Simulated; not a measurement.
# Sr2SbMnO6, PBE: a self-consistent calculation at fixed positions

Program: an electronic-structure code (development build), plane waves with its own PAW datasets. The cell is strained, with displaced atoms. It was generated, and needn't be a real material.

## Input

Lengths are in Å, energies in eV and positions fractional. Keys for the starting density, mixing and convergence are left out.

```yaml
crystal:
  lattice:
    - [0.026742, 5.372372, -0.038504]
    - [5.426073, 0.026742, -0.084494]
    - [2.787867, 2.727563, -3.965593]
  atoms:
    - { symbol: Sr, position: [0.273963, 0.804174, 0.454409] }
    - { symbol: Sr, position: [0.767963, 0.27907, 0.475139] }
    - { symbol: Sb, position: [0.009701, 0.992786, 0.994174] }
    - { symbol: Mn, position: [0.414365, 0.445769, 0.067602] }
    - { symbol: O, position: [0.77446, 0.765487, 0.438574] }
    - { symbol: O, position: [0.226549, 0.187241, 0.559514] }
    - { symbol: O, position: [0.24603, 0.294832, 0.943264] }
    - { symbol: O, position: [0.218568, 0.783777, 0.99335] }
    - { symbol: O, position: [0.749542, 0.751186, 0.957738] }
    - { symbol: O, position: [0.764766, 0.225466, 0.966581] }
kpoints:
  mp_grid: { grid: [4, 4, 5], shift: [0.5, 0.0, 0.0] }
magnetization:
  spin_polarized: false
scf:
  occupations: { method: fermi_dirac }
  lower_state_search: "off"
hamiltonian:
  pseudopotentials: { kind: paw }
  xc: pbe
basis:
  ecutwfc: 420
```

## Result

- Free energy: -20873.2849 eV per cell, -2087.3285 eV per atom (its zero depends on the PAW datasets)
- Energy extrapolated to zero smearing: -20873.1362 eV per cell
- Valence electrons: 86
- k-points at the start of the run: 40
- Spin: not polarised

Electrons near each atom are the smooth valence density's integral over a sphere (radii in Å: Sr 1.40, Sb 1.40, Mn 1.40, O 0.95). The spheres may overlap, only waves up to 11 Å⁻¹ are summed, and the values aren't ionic charges.

| Atom | Electrons |
|---|---|
| Sr 1 | 8.17 |
| Sr 2 | 8.13 |
| Sb 3 | 16.69 |
| Mn 4 | 15.13 |
| O 5 | 5.91 |
| O 6 | 5.99 |
| O 7 | 5.87 |
| O 8 | 6.12 |
| O 9 | 5.70 |
| O 10 | 5.83 |

Long-wave Fourier components of the smooth valence density, as the integral over the cell of the density times exp(-iG·r), in electrons:

| h k l | d, Å | Re | Im |
|---|---|---|---|
| 0 1 1 | 4.521 | 1.98 | 2.28 |
| 1 0 1 | 4.454 | 1.95 | -1.34 |
| 1 0 0 | 4.396 | 3.61 | -6.68 |
| 0 1 0 | 4.390 | 3.64 | -3.22 |
| 0 0 1 | 3.902 | 19.7 | -2.78 |
| 1 1 1 | 3.835 | 19.2 | 8.64 |
| 1 -1 0 | 3.799 | 20.2 | -1.10 |
| 1 1 2 | 2.780 | 19.1 | -1.91 |
| 1 -1 -1 | 2.738 | 16.5 | 4.19 |
| 0 2 1 | 2.712 | 17.3 | 2.92 |
| 1 -1 1 | 2.706 | 16.8 | 3.13 |
| 1 1 0 | 2.692 | 13.9 | 4.38 |
| 2 0 1 | 2.686 | 16.1 | 0.11 |
| 0 1 2 | 2.375 | -2.35 | 4.93 |

This state isn't known to be the ground state. Spin polarisation was switched off, and a magnetic state may lie much lower.
